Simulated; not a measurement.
# NGa, HSE06: a self-consistent calculation at fixed positions

Program: an electronic-structure code (development build), plane waves with its own PAW datasets. The cell is a known structure type with other elements put in, at an estimated volume. It was generated, and needn't be a real material.

## Input

Lengths are in Å, energies in eV and positions fractional. Keys for the starting density, mixing and convergence are left out.

```yaml
crystal:
  lattice:
    - [2.778521, 0.0, 0.0]
    - [0.0, 2.778521, 0.0]
    - [0.0, 0.0, 2.778521]
  atoms:
    - { symbol: "N", position: [0.5, 0.5, 0.5] }
    - { symbol: Ga, position: [0.0, 0.0, 0.0] }
kpoints:
  mp_grid: { grid: [4, 4, 4], shift: [0, 0, 0] }
magnetization:
  spin_polarized: false
scf:
  occupations: { method: fermi_dirac }
hamiltonian:
  pseudopotentials: { kind: paw }
  xc: hse06
basis:
  ecutwfc: 420
```

## Result

The hybrid ran on the mesh above. Its free energy and density were then corrected to a 6×6×6 mesh, by adding the change that a PBE run showed between the two meshes.

- Free energy: -4164.5636 eV per cell, -2082.2818 eV per atom (its zero depends on the PAW datasets)
- Valence electrons: 18
- k-points at the start of the run: 10
- Spin: not polarised

Electrons near each atom are the smooth valence density's integral over a sphere (radii in Å: N 1.02, Ga 1.40). The spheres may overlap, only waves up to 11 Å⁻¹ are summed, and the values aren't ionic charges.

| Atom | Electrons |
|---|---|
| N 1 | 4.63 |
| Ga 2 | 11.86 |

Long-wave Fourier components of the smooth valence density, as its integral over the cell times exp(-iG·r), in electrons:

| h k l | d, Å | Re | Im |
|---|---|---|---|
| 0 0 1 | 2.779 | 5.46 | 0.00 |
| 0 1 0 | 2.779 | 5.46 | 0.00 |
| 1 0 0 | 2.779 | 5.46 | 0.00 |
| 0 1 1 | 1.965 | 8.79 | 0.00 |
| 0 1 -1 | 1.965 | 8.79 | 0.00 |
| 1 0 1 | 1.965 | 8.79 | 0.00 |
| 1 0 -1 | 1.965 | 8.79 | 0.00 |
| 1 1 0 | 1.965 | 8.79 | 0.00 |
| 1 -1 0 | 1.965 | 8.79 | 0.00 |
| 1 1 1 | 1.604 | 4.66 | 0.00 |
| 1 1 -1 | 1.604 | 4.66 | 0.00 |
| 1 -1 1 | 1.604 | 4.66 | 0.00 |
| 1 -1 -1 | 1.604 | 4.66 | 0.00 |
| 0 0 2 | 1.389 | 5.75 | 0.00 |

This state isn't known to be the ground state.
